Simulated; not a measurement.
# Hg2I2, r2SCAN: a self-consistent calculation at fixed positions

Program: an electronic-structure code (development build), plane waves with its own PAW datasets. The cell matches entry 1011075 of the Crystallography Open Database, at 1.044 times its volume per atom.

## Input

Lengths are in Å, energies in eV and positions fractional. Keys for the starting density, mixing and convergence are left out.

```yaml
crystal:
  lattice:
    - [0.0, 4.991162, 0.0]
    - [4.991162, 0.0, 0.0]
    - [2.495581, 2.495581, -5.904179]
  atoms:
    - { symbol: Hg, position: [0.117, 0.117, 0.766] }
    - { symbol: Hg, position: [0.883, 0.883, 0.234] }
    - { symbol: I, position: [0.353, 0.353, 0.294] }
    - { symbol: I, position: [0.647, 0.647, 0.706] }
kpoints:
  mp_grid: { grid: [4, 4, 3], shift: [0.0, 0.0, 0.0] }
magnetization:
  spin_polarized: false
scf:
  occupations: { method: fermi_dirac, width: 0.0722 }
  lower_state_search: "off"
hamiltonian:
  pseudopotentials: { kind: paw }
  xc: r2scan
basis:
  ecutwfc: 500
```

## Result

- Free energy: -42712.8696 eV per cell, -10678.2174 eV per atom (its zero depends on the PAW datasets)
- Energy extrapolated to zero smearing: -42712.8696 eV per cell
- Valence electrons: 74
- k-points at the start of the run: 17
- Spin: not polarised

Electrons near each atom are the smooth valence density's integral over a sphere (radii in Å: Hg 1.40, I 1.40). The spheres may overlap, only waves up to 11 Å⁻¹ are summed, and the values aren't ionic charges.

| Atom | Electrons |
|---|---|
| Hg 1 | 18.48 |
| Hg 2 | 18.48 |
| I 3 | 15.06 |
| I 4 | 15.06 |

Long-wave Fourier components of the smooth valence density, as its integral over the cell times exp(-iG·r), in electrons:

| h k l | d, Å | Re | Im |
|---|---|---|---|
| 0 0 1 | 5.904 | -4.44 | 0.00 |
| 0 1 0 | 4.597 | 7.83 | 0.00 |
| 0 1 1 | 4.597 | 7.83 | 0.00 |
| 1 0 0 | 4.597 | 7.83 | 0.00 |
| 1 0 1 | 4.597 | 7.83 | 0.00 |
| 1 1 1 | 3.529 | 51.0 | 0.00 |
| 1 -1 0 | 3.529 | 51.0 | 0.00 |
| 0 1 2 | 3.091 | 4.30 | 0.00 |
| 0 1 -1 | 3.091 | 4.30 | 0.00 |
| 1 0 2 | 3.091 | 4.30 | 0.00 |
| 1 0 -1 | 3.091 | 4.30 | 0.00 |
| 1 1 0 | 3.029 | -2.99 | 0.00 |
| 1 1 2 | 3.029 | -2.99 | 0.00 |
| 1 -1 1 | 3.029 | -2.99 | 0.00 |

This state isn't known to be the ground state.
